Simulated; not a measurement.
# NiF6Pt, LDA +U with spin-orbit coupling: a self-consistent calculation at fixed positions

Program: an electronic-structure code (development build), plane waves with its own PAW datasets. The cell matches entry 1536617 of the Crystallography Open Database, at 1.004 times its volume per atom.

## Input

Lengths are in Å, energies in eV and positions fractional. Keys for the starting density, mixing and convergence are left out.

```yaml
crystal:
  lattice:
    - [4.936882, 0.0, 0.0]
    - [-2.468441, 4.27547, 0.0]
    - [-2.468441, 1.425157, 4.566365]
  atoms:
    - { symbol: Ni, position: [0.5, 0.5, 0.5], spin: 2, spin_axis: [1.0, 0.0, 0.0] }
    - { symbol: F, position: [0.242, 0.118, 0.751] }
    - { symbol: F, position: [0.882, 0.373, 0.751] }
    - { symbol: F, position: [0.627, 0.758, 0.751] }
    - { symbol: F, position: [0.758, 0.882, 0.249] }
    - { symbol: F, position: [0.118, 0.627, 0.249] }
    - { symbol: F, position: [0.373, 0.242, 0.249] }
    - { symbol: Pt, position: [0.0, 0.0, 0.0] }
kpoints:
  mp_grid: { grid: [5, 5, 4], shift: [0.0, 0.0, 0.0] }
magnetization:
  noncollinear: true
  spin_orbit: true
scf:
  occupations: { method: fermi_dirac }
hamiltonian:
  pseudopotentials: { kind: paw_fr }
  xc: lda
  hubbard:
    projectors: all-electron-ortho-atomic
    sites: [{ species: Ni, l: d, u_eff: 3.32 }]
basis:
  ecutwfc: 420
```

## Result

- Free energy: -22808.6122 eV per cell, -2851.0765 eV per atom (its zero depends on the PAW datasets)
- Energy extrapolated to zero smearing: -22808.6121 eV per cell
- Valence electrons: 78
- k-points at the start of the run: 51
- Spin: spinor wavefunctions
- Total spin moment of the cell: about (2.0, -0.1, 0.0) μB

Electrons near each atom are the smooth valence density's integral over a sphere (radii in Å: Ni 1.38, F 0.96, Pt 1.40). The spheres may overlap, only waves up to 11 Å⁻¹ are summed, and the values aren't ionic charges. The spin moments are the program's own, under a smooth weight round each atom that overlaps its neighbours', so an atom can show some of a neighbour's spin and they needn't add up to the total.

| Atom | Electrons | Spin moment (x, y, z), μB |
|---|---|---|
| Ni 1 | 17.88 | 1.66, 0.00, 0.00 |
| F 2 | 6.74 | 0.10, -0.01, 0.00 |
| F 3 | 6.74 | 0.10, 0.00, 0.00 |
| F 4 | 6.74 | 0.10, -0.01, 0.00 |
| F 5 | 6.74 | 0.10, -0.01, 0.00 |
| F 6 | 6.74 | 0.10, 0.00, 0.00 |
| F 7 | 6.74 | 0.10, -0.01, 0.00 |
| Pt 8 | 17.92 | 0.06, -0.03, 0.00 |

Eigenvalues of the Hubbard occupation matrices (spin and orbital together):

- Ni 1 3d: 0.15 0.15 0.98 0.98 0.99 0.99 1.00 1.00 1.00 1.00

Long-wave Fourier components of the smooth valence density, as its integral over the cell times exp(-iG·r), in electrons:

| h k l | d, Å | Re | Im |
|---|---|---|---|
| 0 0 1 | 4.566 | -1.37 | 0.00 |
| 0 1 0 | 4.081 | -0.81 | 0.00 |
| 1 0 0 | 4.081 | -0.81 | 0.00 |
| 1 -1 -1 | 4.081 | -0.81 | 0.00 |
| 0 1 1 | 3.627 | 31.1 | 0.00 |
| 1 0 -1 | 3.627 | 31.1 | 0.00 |
| 1 -1 0 | 3.627 | 31.1 | 0.00 |
| 0 1 -1 | 2.673 | 18.1 | 0.00 |
| 1 0 1 | 2.673 | 18.1 | 0.00 |
| 1 -1 -2 | 2.673 | 18.1 | 0.00 |
| 1 1 0 | 2.468 | 7.21 | 0.00 |
| 1 -2 -1 | 2.468 | 7.21 | 0.00 |
| 2 -1 -1 | 2.468 | 7.21 | 0.00 |
| 0 1 2 | 2.307 | -4.42 | 0.00 |

This state isn't known to be the ground state.
